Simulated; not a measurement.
# Tl4Ca2O8, a composed functional: a self-consistent calculation at fixed positions

Program: an electronic-structure code (development build), plane waves with its own PAW datasets. The cell is a slab in vacuum. It was generated, and needn't be a real material.

## Input

Lengths are in Å, energies in eV and positions fractional. Keys for the starting density, mixing and convergence are left out.

```yaml
crystal:
  lattice:
    - [5.791825, 0.0, 0.0]
    - [1.929462, -12.222589, 0.0]
    - [0.0, 0.0, 19.55696426]
  atoms:
    - { symbol: Tl, position: [0.202986, 0.863297, 0.49785794] }
    - { symbol: Tl, position: [0.702759, 0.401332, 0.45483043] }
    - { symbol: Tl, position: [0.660133, 0.009944, 0.49619166] }
    - { symbol: Tl, position: [0.177755, 0.475314, 0.53366047] }
    - { symbol: Ca, position: [0.733438, 0.694842, 0.47938771] }
    - { symbol: Ca, position: [0.129262, 0.175616, 0.51576141] }
    - { symbol: O, position: [0.383949, 0.307766, 0.49157693] }
    - { symbol: O, position: [0.565216, 0.867825, 0.43544266] }
    - { symbol: O, position: [0.511354, 0.557441, 0.50187316] }
    - { symbol: O, position: [0.304717, 0.009632, 0.56168258] }
    - { symbol: O, position: [0.874623, 0.87031, 0.56537222] }
    - { symbol: O, position: [0.879798, 0.37054, 0.56273235] }
    - { symbol: O, position: [0.07749, 0.741359, 0.43462778] }
    - { symbol: O, position: [0.799933, 0.129655, 0.55797783] }
kpoints:
  mp_grid: { grid: [3, 2, 1], shift: [0.5, 0.0, 0.0] }
magnetization:
  spin_polarized: false
scf:
  occupations: { method: fermi_dirac, width: 0.0927 }
  lower_state_search: "off"
hamiltonian:
  pseudopotentials: { kind: paw }
  xc: { exchange: { rpbe: 0.15, b88: 0.85 }, correlation: pbe }
efield:
  axis: 3
  dipole_correction: true
basis:
  ecutwfc: 420
```

## Result

- Free energy: -54111.2588 eV per cell, -3865.0899 eV per atom (its zero depends on the PAW datasets)
- Energy extrapolated to zero smearing: -54111.0500 eV per cell
- Valence electrons: 120
- k-points at the start of the run: 4
- Spin: not polarised

Electrons near each atom are the smooth valence density's integral over a sphere (radii in Å: Tl 1.40, Ca 1.40, O 0.95). The spheres may overlap, only waves up to 11 Å⁻¹ are summed, and the values aren't ionic charges.

| Atom | Electrons |
|---|---|
| Tl 1 | 11.19 |
| Tl 2 | 11.21 |
| Tl 3 | 11.22 |
| Tl 4 | 11.10 |
| Ca 5 | 8.42 |
| Ca 6 | 8.47 |
| O 7 | 5.44 |
| O 8 | 5.44 |
| O 9 | 5.47 |
| O 10 | 5.42 |
| O 11 | 5.37 |
| O 12 | 5.36 |
| O 13 | 5.44 |
| O 14 | 5.41 |

Long-wave Fourier components of the smooth valence density, as its integral over the cell times exp(-iG·r), in electrons:

| h k l | d, Å | Re | Im |
|---|---|---|---|
| 0 0 1 | 19.557 | -115 | 2.55 |
| 0 1 0 | 12.223 | 5.36 | 2.20 |
| 0 1 1 | 10.365 | 1.13 | 1.29 |
| 0 1 -1 | 10.365 | -10.9 | -5.02 |
| 0 0 2 | 9.778 | 99.5 | -4.63 |
| 0 1 2 | 7.636 | -7.36 | -4.70 |
| 0 1 -2 | 7.636 | 14.5 | 6.64 |
| 0 0 3 | 6.519 | -78.0 | 5.87 |
| 0 2 0 | 6.111 | 10.1 | 21.5 |
| 0 2 1 | 5.833 | -7.39 | -13.9 |
| 0 2 -1 | 5.833 | -12.2 | -25.7 |
| 0 1 3 | 5.752 | 12.2 | 7.28 |
| 0 1 -3 | 5.752 | -15.8 | -6.90 |
| 1 0 0 | 5.721 | 1.37 | 5.88 |

This state isn't known to be the ground state.
